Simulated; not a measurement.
# Pd12As4, a composed functional: a self-consistent calculation at fixed positions

Program: an electronic-structure code (development build), plane waves with its own PAW datasets. The cell is a known structure type with other elements put in, then strained and with its atoms displaced. It was generated, and needn't be a real material.

## Input

Lengths are in Å, energies in eV and positions fractional. Keys for the starting density, mixing and convergence are left out.

```yaml
crystal:
  lattice:
    - [6.161477, -0.012222, 0.082284]
    - [-0.015239, 7.841859, -0.073575]
    - [0.07119, -0.051053, 5.358332]
  atoms:
    - { symbol: Pd, position: [0.032887, 0.239939, 0.849664] }
    - { symbol: Pd, position: [0.43126, 0.759812, 0.379544] }
    - { symbol: Pd, position: [0.486067, 0.265366, 0.576202] }
    - { symbol: Pd, position: [0.979746, 0.778692, 0.119269] }
    - { symbol: As, position: [0.83599, 0.240203, 0.465029] }
    - { symbol: As, position: [0.606655, 0.75645, 0.99551] }
    - { symbol: As, position: [0.40106, 0.209491, 0.057472] }
    - { symbol: As, position: [0.128073, 0.756422, 0.515904] }
    - { symbol: Pd, position: [0.184256, 0.043975, 0.319949] }
    - { symbol: Pd, position: [0.33335, 0.897147, 0.842193] }
    - { symbol: Pd, position: [0.705315, 0.465325, 0.177928] }
    - { symbol: Pd, position: [0.843399, 0.620325, 0.644591] }
    - { symbol: Pd, position: [0.798088, 0.959304, 0.669126] }
    - { symbol: Pd, position: [0.645495, 0.064031, 0.173536] }
    - { symbol: Pd, position: [0.368847, 0.528841, 0.900954] }
    - { symbol: Pd, position: [0.223733, 0.420483, 0.380811] }
kpoints:
  mp_grid: { grid: [3, 3, 4], shift: [0.5, 0.5, 0.5] }
magnetization:
  spin_polarized: false
scf:
  occupations: { method: cold, width: 0.0158 }
  lower_state_search: "off"
hamiltonian:
  pseudopotentials: { kind: paw }
  xc: { exchange: r2scan, correlation: pbe }
basis:
  ecutwfc: 500
```

## Result

- Free energy: -103279.0528 eV per cell, -6454.9408 eV per atom (its zero depends on the PAW datasets)
- Energy extrapolated to zero smearing: -103279.0530 eV per cell
- Valence electrons: 276
- k-points at the start of the run: 18
- Spin: not polarised

Electrons near each atom are the smooth valence density's integral over a sphere (radii in Å: Pd 1.40, As 1.40). The spheres may overlap, only waves up to 11 Å⁻¹ are summed, and the values aren't ionic charges.

| Atom | Electrons |
|---|---|
| Pd 1 | 17.23 |
| Pd 2 | 17.91 |
| Pd 3 | 17.62 |
| Pd 4 | 17.42 |
| As 5 | 14.59 |
| As 6 | 14.93 |
| As 7 | 15.01 |
| As 8 | 15.48 |
| Pd 9 | 17.49 |
| Pd 10 | 17.58 |
| Pd 11 | 17.29 |
| Pd 12 | 17.47 |
| Pd 13 | 17.34 |
| Pd 14 | 17.86 |
| Pd 15 | 17.35 |
| Pd 16 | 17.40 |

Long-wave Fourier components of the smooth valence density, as the integral over the cell of the density times exp(-iG·r), in electrons:

| h k l | d, Å | Re | Im |
|---|---|---|---|
| 0 1 0 | 7.841 | 10.3 | 6.31 |
| 1 0 0 | 6.160 | -14.5 | -6.46 |
| 0 0 1 | 5.356 | -5.08 | -11.7 |
| 1 -1 0 | 4.852 | 4.16 | -5.17 |
| 1 1 0 | 4.835 | 3.08 | 6.22 |
| 0 1 -1 | 4.462 | 9.24 | 8.15 |
| 0 1 1 | 4.385 | -3.40 | 5.80 |
| 1 0 1 | 4.096 | -23.8 | 11.8 |
| 1 0 -1 | 3.990 | -16.8 | -6.91 |
| 0 2 0 | 3.920 | -27.6 | 3.88 |
| 1 -1 1 | 3.656 | 1.51 | 9.99 |
| 1 1 1 | 3.606 | -14.5 | -16.1 |
| 1 1 -1 | 3.573 | -12.9 | -6.80 |
| 1 -1 -1 | 3.539 | 32.0 | -2.56 |

This state isn't known to be the ground state.
